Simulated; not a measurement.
# Sr4B8, r2SCAN: a self-consistent calculation at fixed positions

Program: an electronic-structure code (development build), plane waves with its own PAW datasets. The cell is a known structure type with other elements put in, at an estimated volume. It was generated, and needn't be a real material.

## Input

Lengths are in Å, energies in eV and positions fractional. Keys for the starting density, mixing and convergence are left out.

```yaml
crystal:
  lattice:
    - [3.258015, 5.643047, 0.0]
    - [-3.258015, 5.643047, 0.0]
    - [0.0, 0.0, 10.606069]
  atoms:
    - { symbol: Sr, position: [0.3333, 0.3334, 0.063] }
    - { symbol: Sr, position: [0.6666, 0.6667, 0.563] }
    - { symbol: Sr, position: [0.3333, 0.3334, 0.437] }
    - { symbol: Sr, position: [0.6667, 0.6667, 0.937] }
    - { symbol: B, position: [0.833, 0.833, 0.25] }
    - { symbol: B, position: [0.167, 0.666, 0.75] }
    - { symbol: B, position: [0.334, 0.833, 0.25] }
    - { symbol: B, position: [0.167, 0.167, 0.75] }
    - { symbol: B, position: [0.833, 0.334, 0.25] }
    - { symbol: B, position: [0.666, 0.167, 0.75] }
    - { symbol: B, position: [0.0, 0.0, 0.0] }
    - { symbol: B, position: [0.0, 0.0, 0.5] }
kpoints:
  mp_grid: { grid: [3, 3, 2], shift: [0.0, 0.0, 0.5] }
magnetization:
  spin_polarized: false
scf:
  occupations: { method: fermi_dirac, width: 0.1073 }
  lower_state_search: "off"
hamiltonian:
  pseudopotentials: { kind: paw }
  xc: r2scan
basis:
  ecutwfc: 500
```

## Result

- Free energy: -15441.7039 eV per cell, -1286.8087 eV per atom (its zero depends on the PAW datasets)
- Energy extrapolated to zero smearing: -15441.4696 eV per cell
- Valence electrons: 64
- k-points at the start of the run: 6
- Spin: not polarised

Electrons near each atom are the smooth valence density's integral over a sphere (radii in Å: Sr 1.40, B 1.15). The spheres may overlap, only waves up to 11 Å⁻¹ are summed, and the values aren't ionic charges.

| Atom | Electrons |
|---|---|
| Sr 1 | 7.88 |
| Sr 2 | 7.88 |
| Sr 3 | 7.88 |
| Sr 4 | 7.88 |
| B 5 | 1.90 |
| B 6 | 1.90 |
| B 7 | 1.90 |
| B 8 | 1.90 |
| B 9 | 1.90 |
| B 10 | 1.90 |
| B 11 | 1.90 |
| B 12 | 1.90 |

Long-wave Fourier components of the smooth valence density, as its integral over the cell times exp(-iG·r), in electrons:

| h k l | d, Å | Re | Im |
|---|---|---|---|
| 0 1 0 | 5.643 | -7.66 | 0.00 |
| 1 0 0 | 5.643 | -7.65 | 0.00 |
| 1 1 0 | 5.643 | -7.65 | 0.00 |
| 0 0 2 | 5.303 | 10.9 | 0.00 |
| 0 1 1 | 4.982 | -5.38 | 0.00 |
| 0 1 -1 | 4.982 | 5.38 | 0.00 |
| 1 0 1 | 4.982 | -5.38 | 0.00 |
| 1 0 -1 | 4.982 | 5.39 | 0.00 |
| 1 1 1 | 4.982 | 5.38 | 0.00 |
| 1 1 -1 | 4.982 | -5.39 | 0.00 |
| 0 1 2 | 3.864 | -6.18 | 0.00 |
| 0 1 -2 | 3.864 | -6.18 | 0.00 |
| 1 0 2 | 3.864 | -6.18 | 0.00 |
| 1 0 -2 | 3.864 | -6.17 | 0.00 |

This state isn't known to be the ground state.
